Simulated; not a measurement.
# Pd2GaTmPbAuY, PBE: a self-consistent calculation at fixed positions

Program: an electronic-structure code (development build), plane waves with its own PAW datasets. The cell is a stack of two films. It was generated, and needn't be a real material.

## Input

Lengths are in Å, energies in eV and positions fractional. Keys for the starting density, mixing and convergence are left out.

```yaml
crystal:
  lattice:
    - [4.738854, -0.004345, -0.088832]
    - [2.365664, 4.214065, -0.00417]
    - [-0.163658, 0.085616, 8.682101]
  atoms:
    - { symbol: Pd, position: [0.644118, 0.396557, 0.141889] }
    - { symbol: Pd, position: [0.305363, 0.080257, 0.366569] }
    - { symbol: Ga, position: [0.292949, 0.079644, 0.050627] }
    - { symbol: Tm, position: [0.959438, 0.745717, 0.254617] }
    - { symbol: Pb, position: [0.960036, 0.536238, 0.5871] }
    - { symbol: Au, position: [0.310856, 0.849307, 0.683733] }
    - { symbol: "Y", position: [0.669783, 0.181752, 0.819237] }
kpoints:
  mp_grid: { grid: [4, 4, 2], shift: [0.0, 0.0, 0.0] }
magnetization:
  spin_polarized: false
scf:
  occupations: { method: fermi_dirac }
  lower_state_search: "off"
hamiltonian:
  pseudopotentials: { kind: paw }
  xc: pbe
basis:
  ecutwfc: 420
```

## Result

- Free energy: -59547.5870 eV per cell, -8506.7981 eV per atom (its zero depends on the PAW datasets)
- Energy extrapolated to zero smearing: -59547.3280 eV per cell
- Valence electrons: 116
- k-points at the start of the run: 20
- Spin: not polarised

Electrons near each atom are the smooth valence density's integral over a sphere (radii in Å: Pd 1.40, Ga 1.40, Tm 1.40, Pb 1.40, Au 1.40, Y 1.40). The spheres may overlap, only waves up to 11 Å⁻¹ are summed, and the values aren't ionic charges.

| Atom | Electrons |
|---|---|
| Pd 1 | 17.18 |
| Pd 2 | 17.20 |
| Ga 3 | 11.87 |
| Tm 4 | 20.89 |
| Pb 5 | 12.13 |
| Au 6 | 17.89 |
| Y 7 | 8.79 |

Long-wave Fourier components of the smooth valence density, as its integral over the cell times exp(-iG·r), in electrons:

| h k l | d, Å | Re | Im |
|---|---|---|---|
| 0 0 1 | 8.676 | -3.65 | -19.5 |
| 0 0 2 | 4.338 | -24.7 | -19.4 |
| 0 1 0 | 4.216 | 11.8 | 5.42 |
| 1 0 0 | 4.132 | 1.91 | -12.6 |
| 1 1 0 | 4.127 | -7.12 | -9.85 |
| 0 1 1 | 3.821 | -1.96 | -12.4 |
| 1 0 -1 | 3.793 | -17.8 | 20.8 |
| 0 1 -1 | 3.763 | 0.43 | -17.2 |
| 1 1 -1 | 3.761 | 3.52 | -6.51 |
| 1 1 1 | 3.694 | 26.1 | 13.4 |
| 1 0 1 | 3.671 | -6.28 | 2.11 |
| 1 0 -2 | 3.057 | -12.2 | -6.70 |
| 0 1 2 | 3.053 | 5.68 | -2.18 |
| 1 1 -2 | 3.026 | -1.18 | -3.04 |

This state isn't known to be the ground state.
